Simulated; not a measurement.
# YSi2, r2SCAN: a self-consistent calculation at fixed positions

Program: an electronic-structure code (development build), plane waves with its own PAW datasets. The cell is a known structure type with other elements put in, at an estimated volume. It was generated, and needn't be a real material.

## Input

Lengths are in Å, energies in eV and positions fractional. Keys for the starting density, mixing and convergence are left out.

```yaml
crystal:
  lattice:
    - [0.0, 3.506731, 0.0]
    - [3.506731, 0.0, 0.0]
    - [1.753366, 1.753366, -4.301532]
  atoms:
    - { symbol: "Y", position: [0.0, 0.0, 0.0] }
    - { symbol: Si, position: [0.333, 0.333, 0.334] }
    - { symbol: Si, position: [0.667, 0.667, 0.666] }
kpoints:
  mp_grid: { grid: [6, 6, 4], shift: [0.5, 0.5, 0.0] }
magnetization:
  spin_polarized: false
scf:
  occupations: { method: fermi_dirac }
  lower_state_search: "off"
hamiltonian:
  pseudopotentials: { kind: paw }
  xc: r2scan
basis:
  ecutwfc: 500
```

## Result

- Free energy: -5137.4047 eV per cell, -1712.4682 eV per atom (its zero depends on the PAW datasets)
- Energy extrapolated to zero smearing: -5137.3532 eV per cell
- Valence electrons: 19
- k-points at the start of the run: 45
- Spin: not polarised

Electrons near each atom are the smooth valence density's integral over a sphere (radii in Å: Y 1.40, Si 1.40). The spheres may overlap, only waves up to 11 Å⁻¹ are summed, and the values aren't ionic charges.

| Atom | Electrons |
|---|---|
| Y 1 | 9.19 |
| Si 2 | 3.32 |
| Si 3 | 3.32 |

Long-wave Fourier components of the smooth valence density, as its integral over the cell times exp(-iG·r), in electrons:

| h k l | d, Å | Re | Im |
|---|---|---|---|
| 0 0 1 | 4.301 | 5.17 | 0.00 |
| 0 1 0 | 3.247 | 4.45 | 0.00 |
| 1 0 0 | 3.247 | 4.45 | 0.00 |
| 0 1 1 | 3.247 | 4.45 | 0.00 |
| 1 0 1 | 3.247 | 4.45 | 0.00 |
| 1 1 1 | 2.480 | 5.05 | 0.00 |
| 1 -1 0 | 2.480 | 5.05 | 0.00 |
| 0 1 2 | 2.220 | 3.81 | 0.00 |
| 0 1 -1 | 2.220 | 3.81 | 0.00 |
| 1 0 2 | 2.220 | 3.81 | 0.00 |
| 1 0 -1 | 2.220 | 3.81 | 0.00 |
| 0 0 2 | 2.151 | 3.08 | 0.00 |
| 1 1 0 | 2.148 | 3.18 | 0.00 |
| 1 1 2 | 2.148 | 3.18 | 0.00 |

This state isn't known to be the ground state.
